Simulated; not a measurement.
# Ti2Se3, PBEsol: a self-consistent calculation at fixed positions

Program: an electronic-structure code (development build), plane waves with its own PAW datasets. The cell is a crystal's, with a point defect. It was generated, and needn't be a real material.

## Input

Lengths are in Å, energies in eV and positions fractional. Keys for the starting density, mixing and convergence are left out.

```yaml
crystal:
  lattice:
    - [5.318612, 3.006512, -0.034286]
    - [-1.776055, 3.012028, -0.022709]
    - [-0.009829, -0.050199, 5.975899]
  atoms:
    - { symbol: Ti, position: [0.013896, 0.026871, 0.02763], spin: 1, spin_axis: [-0.00164, -0.0084, 0.99996] }
    - { symbol: Ti, position: [0.512785, 0.519363, 0.012085], spin: -1, spin_axis: [-0.00164, -0.0084, 0.99996] }
    - { symbol: Se, position: [0.178289, 0.493275, 0.267486] }
    - { symbol: Se, position: [0.335425, 0.984754, 0.756211] }
    - { symbol: Se, position: [0.847986, 0.500393, 0.746526] }
kpoints:
  mp_grid: { grid: [3, 5, 3], shift: [0.5, 0.5, 0.5] }
magnetization:
  noncollinear: true
  spin_orbit: false
scf:
  occupations: { method: fermi_dirac, width: 0.0277 }
hamiltonian:
  pseudopotentials: { kind: paw }
  xc: pbesol
basis:
  ecutwfc: 420
```

## Result

- Free energy: -21224.0469 eV per cell, -4244.8094 eV per atom (its zero depends on the PAW datasets)
- Energy extrapolated to zero smearing: -21224.0436 eV per cell
- Valence electrons: 72
- k-points at the start of the run: 23
- Spin: spinor wavefunctions
- Total spin moment of the cell: about (0.0, 0.0, -2.0) μB

Electrons near each atom are the smooth valence density's integral over a sphere (radii in Å: Ti 1.40, Se 1.40). The spheres may overlap, only waves up to 11 Å⁻¹ are summed, and the values aren't ionic charges. The spin moments are the program's own, under a smooth weight round each atom that overlaps its neighbours', so an atom can show some of a neighbour's spin and they needn't add up to the total.

| Atom | Electrons | Spin moment (x, y, z), μB |
|---|---|---|
| Ti 1 | 10.95 | 0.00, 0.00, -0.44 |
| Ti 2 | 10.80 | 0.00, 0.01, -0.83 |
| Se 3 | 15.14 | 0.00, 0.00, 0.01 |
| Se 4 | 15.02 | 0.00, 0.00, 0.01 |
| Se 5 | 14.97 | 0.00, 0.00, 0.00 |

Long-wave Fourier components of the smooth valence density, as its integral over the cell times exp(-iG·r), in electrons:

| h k l | d, Å | Re | Im |
|---|---|---|---|
| 1 0 0 | 6.108 | 7.25 | -13.7 |
| 0 0 1 | 5.975 | 19.0 | 12.0 |
| 1 0 -1 | 4.296 | 10.2 | 6.22 |
| 1 0 1 | 4.247 | -12.4 | -5.21 |
| 0 1 0 | 3.496 | -12.0 | 0.25 |
| 1 -1 0 | 3.058 | -2.58 | -6.86 |
| 2 0 0 | 3.054 | -1.28 | 8.99 |
| 0 1 -1 | 3.035 | 3.37 | -10.4 |
| 1 1 0 | 3.010 | -2.04 | -12.4 |
| 0 1 1 | 3.000 | -0.03 | 9.81 |
| 0 0 2 | 2.988 | -18.2 | -0.56 |
| 2 0 -1 | 2.732 | 40.4 | 2.35 |
| 1 -1 1 | 2.729 | 39.5 | -9.79 |
| 1 -1 -1 | 2.716 | -12.4 | 9.04 |

This state isn't known to be the ground state.
